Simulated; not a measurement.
# Pr4Ag2, PBE: a self-consistent calculation at fixed positions

Program: an electronic-structure code (development build), plane waves with its own PAW datasets. The cell is a known structure type with other elements put in, then strained and with its atoms displaced. It was generated, and needn't be a real material.

## Input

Lengths are in Å, energies in eV and positions fractional. Keys for the starting density, mixing and convergence are left out.

```yaml
crystal:
  lattice:
    - [0.06701, -0.006407, 6.058306]
    - [3.885188, -3.964966, 3.076835]
    - [3.797228, 3.944016, -2.989793]
  atoms:
    - { symbol: Pr, position: [0.676592, 0.484674, 0.829319] }
    - { symbol: Pr, position: [0.154162, 0.185587, 0.50683] }
    - { symbol: Pr, position: [0.339489, 0.504105, 0.165183] }
    - { symbol: Pr, position: [0.805648, 0.806444, 0.475715] }
    - { symbol: Ag, position: [0.260466, 0.992588, 0.003003] }
    - { symbol: Ag, position: [0.768565, 0.002951, 0.999582] }
kpoints:
  mp_grid: { grid: [4, 3, 4], shift: [0.5, 0.5, 0.0] }
magnetization:
  spin_polarized: false
scf:
  occupations: { method: fermi_dirac }
  lower_state_search: "off"
hamiltonian:
  pseudopotentials: { kind: paw }
  xc: pbe
basis:
  ecutwfc: 420
```

## Result

- Free energy: -42917.4160 eV per cell, -7152.9027 eV per atom (its zero depends on the PAW datasets)
- Energy extrapolated to zero smearing: -42916.4896 eV per cell
- Valence electrons: 90
- k-points at the start of the run: 24
- Spin: not polarised

Electrons near each atom are the smooth valence density's integral over a sphere (radii in Å: Pr 1.40, Ag 1.40). The spheres may overlap, only waves up to 11 Å⁻¹ are summed, and the values aren't ionic charges.

| Atom | Electrons |
|---|---|
| Pr 1 | 10.40 |
| Pr 2 | 10.39 |
| Pr 3 | 10.40 |
| Pr 4 | 10.40 |
| Ag 5 | 18.08 |
| Ag 6 | 18.08 |

Long-wave Fourier components of the smooth valence density, as its integral over the cell times exp(-iG·r), in electrons:

| h k l | d, Å | Re | Im |
|---|---|---|---|
| 0 1 0 | 5.523 | 21.0 | -0.04 |
| 0 0 1 | 5.493 | 23.5 | -1.18 |
| 1 1 -1 | 4.812 | 4.28 | 1.14 |
| 1 1 0 | 4.809 | -0.09 | -2.10 |
| 1 0 0 | 4.803 | 0.18 | 1.43 |
| 1 0 -1 | 4.705 | 0.69 | -1.42 |
| 0 1 -1 | 3.951 | 14.3 | 0.72 |
| 0 1 1 | 3.841 | 18.7 | -0.50 |
| 1 2 -1 | 3.060 | 18.3 | 1.20 |
| 1 0 1 | 3.046 | -15.1 | -0.42 |
| 1 2 0 | 3.033 | -14.9 | -2.12 |
| 2 1 -1 | 3.029 | -2.92 | 5.58 |
| 1 -1 0 | 3.028 | 15.8 | 0.72 |
| 1 1 -2 | 3.023 | -14.8 | 0.20 |

This state isn't known to be the ground state.
